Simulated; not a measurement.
# Si2Ir2Pr, LDA +U with spin-orbit coupling: a self-consistent calculation at fixed positions

Program: an electronic-structure code (development build), plane waves with its own PAW datasets. The cell is a known structure type with other elements put in, at an estimated volume. It was generated, and needn't be a real material.

## Input

Lengths are in Å, energies in eV and positions fractional. Keys for the starting density, mixing and convergence are left out.

```yaml
crystal:
  lattice:
    - [0.0, 4.117814, 0.0]
    - [4.117814, 0.0, 0.0]
    - [2.058907, 2.058907, -5.097789]
  atoms:
    - { symbol: Si, position: [0.375, 0.375, 0.25] }
    - { symbol: Si, position: [0.625, 0.625, 0.75] }
    - { symbol: Ir, position: [0.75, 0.25, 0.5], spin: 1, spin_axis: [0.35071, 0.35071, -0.86834] }
    - { symbol: Ir, position: [0.25, 0.75, 0.5], spin: 1, spin_axis: [0.35071, 0.35071, -0.86834] }
    - { symbol: Pr, position: [0.0, 0.0, 0.0], spin: 2, spin_axis: [0.35071, 0.35071, -0.86834] }
kpoints:
  mp_grid: { grid: [5, 5, 4], shift: [0.0, 0.0, 0.0] }
magnetization:
  noncollinear: true
  spin_orbit: true
scf:
  occupations: { method: cold, width: 0.09 }
hamiltonian:
  pseudopotentials: { kind: paw_fr }
  xc: lda
  hubbard:
    projectors: all-electron-ortho-atomic
    sites:
      - { species: Ir, l: d, u_eff: 3.32 }
      - { species: Pr, l: f, u_eff: 5.01 }
basis:
  ecutwfc: 420
```

## Result

- Free energy: -31362.9648 eV per cell, -6272.5930 eV per atom (its zero depends on the PAW datasets)
- Energy extrapolated to zero smearing: -31362.9646 eV per cell
- Valence electrons: 55
- k-points at the start of the run: 33
- Spin: spinor wavefunctions
- Total spin moment of the cell: about (0.1, 0.1, -1.9) μB

Electrons near each atom are the smooth valence density's integral over a sphere (radii in Å: Si 1.40, Ir 1.40, Pr 1.40). The spheres may overlap, only waves up to 11 Å⁻¹ are summed, and the values aren't ionic charges. The spin moments are the program's own, under a smooth weight round each atom that overlaps its neighbours', so an atom can show some of a neighbour's spin and they needn't add up to the total.

| Atom | Electrons | Spin moment (x, y, z), μB |
|---|---|---|
| Si 1 | 3.90 | 0.00, 0.00, -0.01 |
| Si 2 | 3.90 | 0.00, 0.00, -0.01 |
| Ir 3 | 16.29 | 0.00, 0.00, -0.01 |
| Ir 4 | 16.29 | 0.00, 0.00, -0.01 |
| Pr 5 | 10.39 | 0.04, 0.04, -1.69 |

Eigenvalues of the Hubbard occupation matrices (spin and orbital together):

- Ir 3 5d: 0.68 0.69 0.80 0.80 0.83 0.83 0.87 0.88 0.89 0.89
- Ir 4 5d: 0.68 0.69 0.80 0.80 0.83 0.83 0.87 0.88 0.89 0.89
- Pr 5 4f: 0.00 0.00 0.01 0.01 0.01 0.01 0.01 0.01 0.01 0.01 0.01 0.02 0.99 0.99

Long-wave Fourier components of the smooth valence density, as its integral over the cell times exp(-iG·r), in electrons:

| h k l | d, Å | Re | Im |
|---|---|---|---|
| 0 0 1 | 5.098 | -18.7 | 0.00 |
| 0 1 0 | 3.818 | 4.88 | 0.00 |
| 0 1 1 | 3.818 | 4.88 | 0.00 |
| 1 0 0 | 3.818 | 4.88 | 0.00 |
| 1 0 1 | 3.818 | 4.88 | 0.00 |
| 1 1 1 | 2.912 | -12.2 | 0.00 |
| 1 -1 0 | 2.912 | -12.2 | 0.00 |
| 0 1 2 | 2.621 | 5.42 | 0.00 |
| 0 1 -1 | 2.621 | 5.42 | 0.00 |
| 1 0 2 | 2.621 | 5.42 | 0.00 |
| 1 0 -1 | 2.621 | 5.42 | 0.00 |
| 0 0 2 | 2.549 | 19.5 | 0.00 |
| 1 1 0 | 2.528 | 20.6 | 0.00 |
| 1 1 2 | 2.528 | 20.6 | 0.00 |

This state isn't known to be the ground state. An open f shell has many self-consistent states, and a run often ends in a higher one.
